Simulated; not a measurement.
# GaTiCo2, a composed functional: a self-consistent calculation at fixed positions

Program: an electronic-structure code (development build), plane waves with its own PAW datasets. The cell is strained, with displaced atoms. It was generated, and needn't be a real material.

## Input

Lengths are in Å, energies in eV and positions fractional. Keys for the starting density, mixing and convergence are left out.

```yaml
crystal:
  lattice:
    - [-0.002381, 2.905809, 2.856818]
    - [2.881159, -0.018812, 2.87325]
    - [2.866244, 2.907325, -0.003897]
  atoms:
    - { symbol: Ga, position: [0.983204, 0.971489, 0.03858] }
    - { symbol: Ti, position: [0.517154, 0.51901, 0.475719] }
    - { symbol: Co, position: [0.1921, 0.261162, 0.271171] }
    - { symbol: Co, position: [0.77115, 0.696203, 0.775812] }
kpoints:
  mp_grid: { grid: [3, 3, 3], shift: [0, 0, 0] }
magnetization:
  spin_polarized: false
scf:
  occupations: { method: gaussian, width: 0.0664 }
hamiltonian:
  pseudopotentials: { kind: paw }
  xc:
    exchange: pbe
    correlation: pbe
    exx: { coeff: 0.174, omega: 0.286 }
basis:
  ecutwfc: 420
```

## Result

The hybrid ran on the mesh above. Its free energy and density were then corrected to a 5×5×5 mesh, by adding the change that a PBE run showed between the two meshes.

- Free energy: -16532.7432 eV per cell, -4133.1858 eV per atom (its zero depends on the PAW datasets)
- Valence electrons: 59
- k-points at the start of the run: 14
- Spin: not polarised

Electrons near each atom are the smooth valence density's integral over a sphere (radii in Å: Ga 1.40, Ti 1.40, Co 1.39). The spheres may overlap, only waves up to 11 Å⁻¹ are summed, and the values aren't ionic charges.

| Atom | Electrons |
|---|---|
| Ga 1 | 12.56 |
| Ti 2 | 11.36 |
| Co 3 | 17.14 |
| Co 4 | 17.12 |

Long-wave Fourier components of the smooth valence density, as the integral over the cell of the density times exp(-iG·r), in electrons:

| h k l | d, Å | Re | Im |
|---|---|---|---|
| 0 1 0 | 3.351 | -3.77 | 1.95 |
| 0 0 1 | 3.328 | 1.95 | -3.59 |
| 1 0 0 | 3.326 | 8.30 | 2.64 |
| 1 1 1 | 3.323 | 0.19 | 0.84 |
| 1 0 1 | 2.916 | -8.11 | -0.14 |
| 0 1 1 | 2.875 | -8.44 | 0.01 |
| 1 1 0 | 2.867 | -8.61 | -5.23 |
| 1 -1 0 | 2.053 | 29.5 | -0.78 |
| 0 1 -1 | 2.051 | 29.5 | 6.87 |
| 1 1 2 | 2.041 | 31.2 | -1.91 |
| 2 1 1 | 2.037 | 29.8 | 4.15 |
| 1 2 1 | 2.034 | 30.3 | 5.08 |
| 1 0 -1 | 2.026 | 29.4 | 6.05 |
| 1 -1 1 | 1.760 | 9.55 | -3.85 |

This state isn't known to be the ground state. Spin polarisation was switched off, and a magnetic state may lie much lower.
